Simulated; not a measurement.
# O8La6Sb2, a composed functional: a self-consistent calculation at fixed positions

Program: an electronic-structure code (development build), plane waves with its own PAW datasets. The cell is a known structure type with other elements put in, at an estimated volume. It was generated, and needn't be a real material.

## Input

Lengths are in Å, energies in eV and positions fractional. Keys for the starting density, mixing and convergence are left out.

```yaml
crystal:
  lattice:
    - [6.353814, 0.0, 0.0]
    - [0.0, 7.230958, 0.0]
    - [-1.973191, 0.0, 5.603175]
  atoms:
    - { symbol: O, position: [0.232, 0.342, 0.471] }
    - { symbol: O, position: [0.768, 0.342, 0.029] }
    - { symbol: O, position: [0.768, 0.658, 0.529] }
    - { symbol: O, position: [0.232, 0.658, 0.971] }
    - { symbol: La, position: [0.5, 0.394, 0.25] }
    - { symbol: La, position: [0.5, 0.606, 0.75] }
    - { symbol: Sb, position: [0.0, 0.136, 0.25] }
    - { symbol: Sb, position: [0.0, 0.864, 0.75] }
    - { symbol: O, position: [0.203, 0.103, 0.0] }
    - { symbol: O, position: [0.797, 0.103, 0.5] }
    - { symbol: O, position: [0.797, 0.897, 0.0] }
    - { symbol: O, position: [0.203, 0.897, 0.5] }
    - { symbol: La, position: [0.5, 0.874, 0.25] }
    - { symbol: La, position: [0.5, 0.126, 0.75] }
    - { symbol: La, position: [0.0, 0.619, 0.25] }
    - { symbol: La, position: [0.0, 0.381, 0.75] }
kpoints:
  mp_grid: { grid: [3, 3, 3], shift: [0.0, 0.5, 0.5] }
magnetization:
  spin_polarized: false
scf:
  occupations: { method: fermi_dirac }
  lower_state_search: "off"
hamiltonian:
  pseudopotentials: { kind: paw }
  xc:
    exchange: { pbe: { weight: 1.0, kappa: 1.277, mu: 0.2517 } }
    correlation: lda
basis:
  ecutwfc: 420
```

## Result

- Free energy: -55936.8109 eV per cell, -3496.0507 eV per atom (its zero depends on the PAW datasets)
- Energy extrapolated to zero smearing: -55936.7012 eV per cell
- Valence electrons: 144
- k-points at the start of the run: 10
- Spin: not polarised

Electrons near each atom are the smooth valence density's integral over a sphere (radii in Å: O 0.95, La 1.40, Sb 1.40). The spheres may overlap, only waves up to 11 Å⁻¹ are summed, and the values aren't ionic charges.

| Atom | Electrons |
|---|---|
| O 1 | 5.75 |
| O 2 | 5.75 |
| O 3 | 5.75 |
| O 4 | 5.75 |
| La 5 | 8.49 |
| La 6 | 8.49 |
| Sb 7 | 13.09 |
| Sb 8 | 13.09 |
| O 9 | 5.70 |
| O 10 | 5.70 |
| O 11 | 5.70 |
| O 12 | 5.70 |
| La 13 | 8.42 |
| La 14 | 8.42 |
| La 15 | 8.43 |
| La 16 | 8.43 |

Long-wave Fourier components of the smooth valence density, as its integral over the cell times exp(-iG·r), in electrons:

| h k l | d, Å | Re | Im |
|---|---|---|---|
| 0 1 0 | 7.231 | 8.41 | 0.00 |
| 1 0 0 | 5.993 | 17.8 | 0.00 |
| 1 1 0 | 4.614 | 9.85 | 0.00 |
| 1 -1 0 | 4.614 | 9.85 | 0.00 |
| 0 1 1 | 4.429 | -9.84 | 0.00 |
| 0 1 -1 | 4.429 | 9.84 | 0.00 |
| 1 1 -1 | 4.116 | 14.4 | 0.00 |
| 1 -1 -1 | 4.116 | -14.4 | 0.00 |
| 0 2 0 | 3.615 | -2.05 | 0.00 |
| 1 1 1 | 3.185 | -4.66 | 0.00 |
| 1 -1 1 | 3.185 | 4.66 | 0.00 |
| 1 2 0 | 3.096 | -3.07 | 0.00 |
| 1 -2 0 | 3.096 | -3.07 | 0.00 |
| 0 2 1 | 3.038 | -6.69 | 0.00 |

This state isn't known to be the ground state.
